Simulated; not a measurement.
# O2Sb4Ba4Ta4, r2SCAN: a self-consistent calculation at fixed positions

Program: an electronic-structure code (development build), plane waves with its own PAW datasets. The cell is a known structure type with other elements put in, at an estimated volume. It was generated, and needn't be a real material.

## Input

Lengths are in Å, energies in eV and positions fractional. Keys for the starting density, mixing and convergence are left out.

```yaml
crystal:
  lattice:
    - [4.774788, 0.0, 0.0]
    - [-2.387394, 4.135088, 0.0]
    - [0.0, 0.0, 20.31566]
  atoms:
    - { symbol: O, position: [0.3333, 0.6667, 0.75] }
    - { symbol: O, position: [0.6666, 0.3333, 0.25] }
    - { symbol: Sb, position: [0.3333, 0.6667, 0.3873] }
    - { symbol: Sb, position: [0.6666, 0.3333, 0.8873] }
    - { symbol: Sb, position: [0.3333, 0.6667, 0.1127] }
    - { symbol: Sb, position: [0.6667, 0.3334, 0.6127] }
    - { symbol: Ba, position: [0.0, 0.0, 0.25] }
    - { symbol: Ba, position: [0.0, 0.0, 0.75] }
    - { symbol: Ba, position: [0.0, 0.0, 0.0] }
    - { symbol: Ba, position: [0.0, 0.0, 0.5] }
    - { symbol: Ta, position: [0.3333, 0.6667, 0.6495] }
    - { symbol: Ta, position: [0.6666, 0.3333, 0.1495] }
    - { symbol: Ta, position: [0.3333, 0.6667, 0.8505] }
    - { symbol: Ta, position: [0.6667, 0.3334, 0.3505] }
kpoints:
  mp_grid: { grid: [4, 4, 1], shift: [0.0, 0.0, 0.0] }
magnetization:
  spin_polarized: false
scf:
  occupations: { method: gaussian, width: 0.104 }
  lower_state_search: "off"
hamiltonian:
  pseudopotentials: { kind: paw }
  xc: r2scan
basis:
  ecutwfc: 500
```

## Result

- Free energy: -90772.5800 eV per cell, -6483.7557 eV per atom (its zero depends on the PAW datasets)
- Energy extrapolated to zero smearing: -90772.5345 eV per cell
- Valence electrons: 164
- k-points at the start of the run: 10
- Spin: not polarised

Electrons near each atom are the smooth valence density's integral over a sphere (radii in Å: O 0.95, Sb 1.40, Ba 1.40, Ta 1.40). The spheres may overlap, only waves up to 11 Å⁻¹ are summed, and the values aren't ionic charges.

| Atom | Electrons |
|---|---|
| O 1 | 5.74 |
| O 2 | 5.74 |
| Sb 3 | 13.25 |
| Sb 4 | 13.25 |
| Sb 5 | 13.25 |
| Sb 6 | 13.25 |
| Ba 7 | 7.44 |
| Ba 8 | 7.44 |
| Ba 9 | 7.36 |
| Ba 10 | 7.36 |
| Ta 11 | 11.12 |
| Ta 12 | 11.12 |
| Ta 13 | 11.12 |
| Ta 14 | 11.12 |

Long-wave Fourier components of the smooth valence density, as its integral over the cell times exp(-iG·r), in electrons:

| h k l | d, Å | Re | Im |
|---|---|---|---|
| 0 0 2 | 10.158 | -17.6 | 0.00 |
| 0 0 4 | 5.079 | -42.5 | 0.00 |
| 0 1 0 | 4.135 | -23.3 | 0.01 |
| 1 0 0 | 4.135 | -23.3 | -0.01 |
| 1 -1 0 | 4.135 | -23.3 | -0.01 |
| 0 1 1 | 4.052 | -8.23 | 0.00 |
| 0 1 -1 | 4.052 | 8.24 | 0.00 |
| 1 0 1 | 4.052 | 8.23 | 0.00 |
| 1 0 -1 | 4.052 | -8.24 | -0.01 |
| 1 -1 1 | 4.052 | -8.23 | 0.00 |
| 1 -1 -1 | 4.052 | 8.23 | 0.00 |
| 0 1 2 | 3.830 | 6.66 | 0.00 |
| 0 1 -2 | 3.830 | 6.65 | 0.00 |
| 1 0 2 | 3.830 | 6.66 | 0.00 |

This state isn't known to be the ground state.
